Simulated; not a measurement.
# Fe2Se8Ce4, PBEsol: a self-consistent calculation at fixed positions

Program: an electronic-structure code (development build), plane waves with its own PAW datasets. The cell is a known structure type with other elements put in, at an estimated volume. It was generated, and needn't be a real material.

## Input

Lengths are in Å, energies in eV and positions fractional. Keys for the starting density, mixing and convergence are left out.

```yaml
crystal:
  lattice:
    - [0.0, 5.81222236, 5.81222236]
    - [5.81222236, 0.0, 5.81222236]
    - [5.81222236, 5.81222236, 0.0]
  atoms:
    - { symbol: Fe, position: [0.125, 0.125, 0.125] }
    - { symbol: Fe, position: [0.875, 0.875, 0.875] }
    - { symbol: Se, position: [0.2554, 0.2554, 0.2554] }
    - { symbol: Se, position: [0.2662, 0.7446, 0.7446] }
    - { symbol: Se, position: [0.2554, 0.2554, 0.7338] }
    - { symbol: Se, position: [0.7446, 0.2662, 0.7446] }
    - { symbol: Se, position: [0.7338, 0.2554, 0.2554] }
    - { symbol: Se, position: [0.7446, 0.7446, 0.7446] }
    - { symbol: Se, position: [0.2554, 0.7338, 0.2554] }
    - { symbol: Se, position: [0.7446, 0.7446, 0.2662] }
    - { symbol: Ce, position: [0.5, 0.5, 0.5] }
    - { symbol: Ce, position: [0.0, 0.5, 0.5] }
    - { symbol: Ce, position: [0.5, 0.5, 0.0] }
    - { symbol: Ce, position: [0.5, 0.0, 0.5] }
kpoints:
  mp_grid: { grid: [3, 3, 3], shift: [0.0, 0.0, 0.0] }
magnetization:
  spin_polarized: false
scf:
  occupations: { method: gaussian, width: 0.084 }
  lower_state_search: "off"
hamiltonian:
  pseudopotentials: { kind: paw }
  xc: pbesol
basis:
  ecutwfc: 420
```

## Result

- Free energy: -78241.9929 eV per cell, -5588.7138 eV per atom (its zero depends on the PAW datasets)
- Energy extrapolated to zero smearing: -78241.8969 eV per cell
- Valence electrons: 208
- k-points at the start of the run: 4
- Spin: not polarised

Electrons near each atom are the smooth valence density's integral over a sphere (radii in Å: Fe 1.40, Se 1.40, Ce 1.40). The spheres may overlap, only waves up to 11 Å⁻¹ are summed, and the values aren't ionic charges.

| Atom | Electrons |
|---|---|
| Fe 1 | 15.09 |
| Fe 2 | 15.09 |
| Se 3 | 15.08 |
| Se 4 | 15.08 |
| Se 5 | 15.08 |
| Se 6 | 15.08 |
| Se 7 | 15.08 |
| Se 8 | 15.08 |
| Se 9 | 15.08 |
| Se 10 | 15.08 |
| Ce 11 | 9.35 |
| Ce 12 | 9.35 |
| Ce 13 | 9.35 |
| Ce 14 | 9.35 |

Long-wave Fourier components of the smooth valence density, as its integral over the cell times exp(-iG·r), in electrons:

| h k l | d, Å | Re | Im |
|---|---|---|---|
| 0 0 1 | 6.711 | -4.26 | 0.00 |
| 0 1 0 | 6.711 | -4.26 | 0.00 |
| 1 0 0 | 6.711 | -4.26 | 0.00 |
| 1 1 1 | 6.711 | 4.26 | 0.00 |
| 0 1 -1 | 4.110 | 26.7 | 0.00 |
| 1 0 -1 | 4.110 | 26.7 | 0.00 |
| 1 1 2 | 4.110 | -26.7 | 0.00 |
| 1 2 1 | 4.110 | -26.7 | 0.00 |
| 1 -1 0 | 4.110 | 26.7 | 0.00 |
| 2 1 1 | 4.110 | -26.7 | 0.00 |
| 0 1 2 | 3.505 | -27.1 | 0.00 |
| 0 2 1 | 3.505 | -27.1 | 0.00 |
| 1 0 2 | 3.505 | -27.1 | 0.00 |
| 1 2 2 | 3.505 | -27.1 | 0.00 |

This state isn't known to be the ground state.
